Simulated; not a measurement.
# PdHf2, a composed functional: a self-consistent calculation at fixed positions

Program: an electronic-structure code (development build), plane waves with its own PAW datasets. The cell matches entry 1522586 of the Crystallography Open Database, at 1.046 times its volume per atom.

## Input

Lengths are in Å, energies in eV and positions fractional. Keys for the starting density, mixing and convergence are left out.

```yaml
crystal:
  lattice:
    - [-1.65032066, 1.65032066, 5.61494828]
    - [1.65032066, -1.65032066, 5.61494828]
    - [1.65032066, 1.65032066, -5.61494828]
  atoms:
    - { symbol: Pd, position: [0.0, 0.0, 0.0] }
    - { symbol: Hf, position: [0.33, 0.33, 0.0] }
    - { symbol: Hf, position: [0.67, 0.67, 0.0] }
kpoints:
  mp_grid: { grid: [6, 6, 8], shift: [0.5, 0.5, 0.5] }
magnetization:
  spin_polarized: false
scf:
  occupations: { method: fermi_dirac, width: 0.0104 }
  lower_state_search: "off"
hamiltonian:
  pseudopotentials: { kind: paw }
  xc:
    exchange: { pbe: { weight: 1.0, kappa: 0.834, mu: 0.1324 } }
    correlation: lyp
basis:
  ecutwfc: 420
```

## Result

- Free energy: -38074.7812 eV per cell, -12691.5937 eV per atom (its zero depends on the PAW datasets)
- Energy extrapolated to zero smearing: -38074.7809 eV per cell
- Valence electrons: 70
- k-points at the start of the run: 84
- Spin: not polarised

Electrons near each atom are the smooth valence density's integral over a sphere (radii in Å: Pd 1.40, Hf 1.40). The spheres may overlap, only waves up to 11 Å⁻¹ are summed, and the values aren't ionic charges.

| Atom | Electrons |
|---|---|
| Pd 1 | 17.24 |
| Hf 2 | 24.02 |
| Hf 3 | 24.02 |

Long-wave Fourier components of the smooth valence density, as its integral over the cell times exp(-iG·r), in electrons:

| h k l | d, Å | Re | Im |
|---|---|---|---|
| 1 1 -1 | 5.615 | -8.72 | 0.00 |
| 1 0 -1 | 3.167 | -5.12 | 0.00 |
| 0 1 0 | 3.167 | -5.13 | 0.00 |
| 0 1 -1 | 3.167 | -5.12 | 0.00 |
| 1 0 0 | 3.167 | -5.13 | 0.00 |
| 2 2 -2 | 2.808 | -2.97 | 0.00 |
| 1 2 -2 | 2.476 | 39.6 | 0.00 |
| 1 2 -1 | 2.476 | 39.6 | 0.00 |
| 2 1 -2 | 2.476 | 39.6 | 0.00 |
| 2 1 -1 | 2.476 | 39.6 | 0.00 |
| 1 -1 0 | 2.334 | 37.5 | 0.00 |
| 0 0 1 | 2.334 | 37.5 | 0.00 |
| 0 2 -1 | 2.155 | -5.85 | 0.00 |
| 1 1 -2 | 2.155 | -5.85 | 0.00 |

This state isn't known to be the ground state.
